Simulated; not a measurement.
# Zn3Tb4, r2SCAN: a self-consistent calculation at fixed positions

Program: an electronic-structure code (development build), plane waves with its own PAW datasets. The cell is a crystal's, with a point defect. It was generated, and needn't be a real material.

## Input

Lengths are in Å, energies in eV and positions fractional. Keys for the starting density, mixing and convergence are left out.

```yaml
crystal:
  lattice:
    - [3.533367, 0.00397, -3.537156]
    - [0.012342, 7.062873, 0.004401]
    - [3.504858, 0.008372, 3.508647]
  atoms:
    - { symbol: Zn, position: [0.02165, 0.242488, 0.491704] }
    - { symbol: Zn, position: [0.986805, 0.746241, 0.486213] }
    - { symbol: Zn, position: [0.516624, 0.248398, 0.020392] }
    - { symbol: Tb, position: [0.98826, 0.999341, 0.018408] }
    - { symbol: Tb, position: [0.97995, 0.500132, 0.999963] }
    - { symbol: Tb, position: [0.504652, 0.98543, 0.482295] }
    - { symbol: Tb, position: [0.498053, 0.500196, 0.51089] }
kpoints:
  mp_grid: { grid: [4, 3, 4], shift: [0.5, 0.5, 0.0] }
magnetization:
  spin_polarized: false
scf:
  occupations: { method: fermi_dirac, width: 0.0618 }
  lower_state_search: standard
hamiltonian:
  pseudopotentials: { kind: paw }
  xc: r2scan
basis:
  ecutwfc: 500
```

## Result

- Free energy: -49783.6768 eV per cell, -7111.9538 eV per atom (its zero depends on the PAW datasets)
- Energy extrapolated to zero smearing: -49783.5754 eV per cell
- Valence electrons: 112
- k-points at the start of the run: 24
- Spin: not polarised

Electrons near each atom are the smooth valence density's integral over a sphere (radii in Å: Zn 1.40, Tb 1.40). The spheres may overlap, only waves up to 11 Å⁻¹ are summed, and the values aren't ionic charges.

| Atom | Electrons |
|---|---|
| Zn 1 | 11.32 |
| Zn 2 | 11.42 |
| Zn 3 | 11.37 |
| Tb 4 | 16.83 |
| Tb 5 | 16.81 |
| Tb 6 | 16.81 |
| Tb 7 | 16.82 |

Long-wave Fourier components of the smooth valence density, as its integral over the cell times exp(-iG·r), in electrons:

| h k l | d, Å | Re | Im |
|---|---|---|---|
| 0 1 0 | 7.063 | 0.30 | -9.47 |
| 1 0 0 | 5.000 | 10.2 | 3.90 |
| 0 0 1 | 4.959 | -10.4 | -5.25 |
| 1 1 0 | 4.084 | -0.90 | 8.35 |
| 1 -1 0 | 4.078 | 1.44 | -8.78 |
| 0 1 1 | 4.065 | -0.86 | -15.1 |
| 0 1 -1 | 4.052 | 0.63 | -6.74 |
| 0 2 0 | 3.531 | 23.8 | 0.91 |
| 1 0 -1 | 3.523 | 23.6 | 4.84 |
| 1 0 1 | 3.519 | 24.1 | 2.77 |
| 1 1 1 | 3.154 | 3.88 | 9.37 |
| 1 -1 -1 | 3.154 | -2.09 | -11.4 |
| 1 1 -1 | 3.151 | 1.02 | 7.82 |
| 1 -1 1 | 3.145 | -4.41 | -9.91 |

This state isn't known to be the ground state.
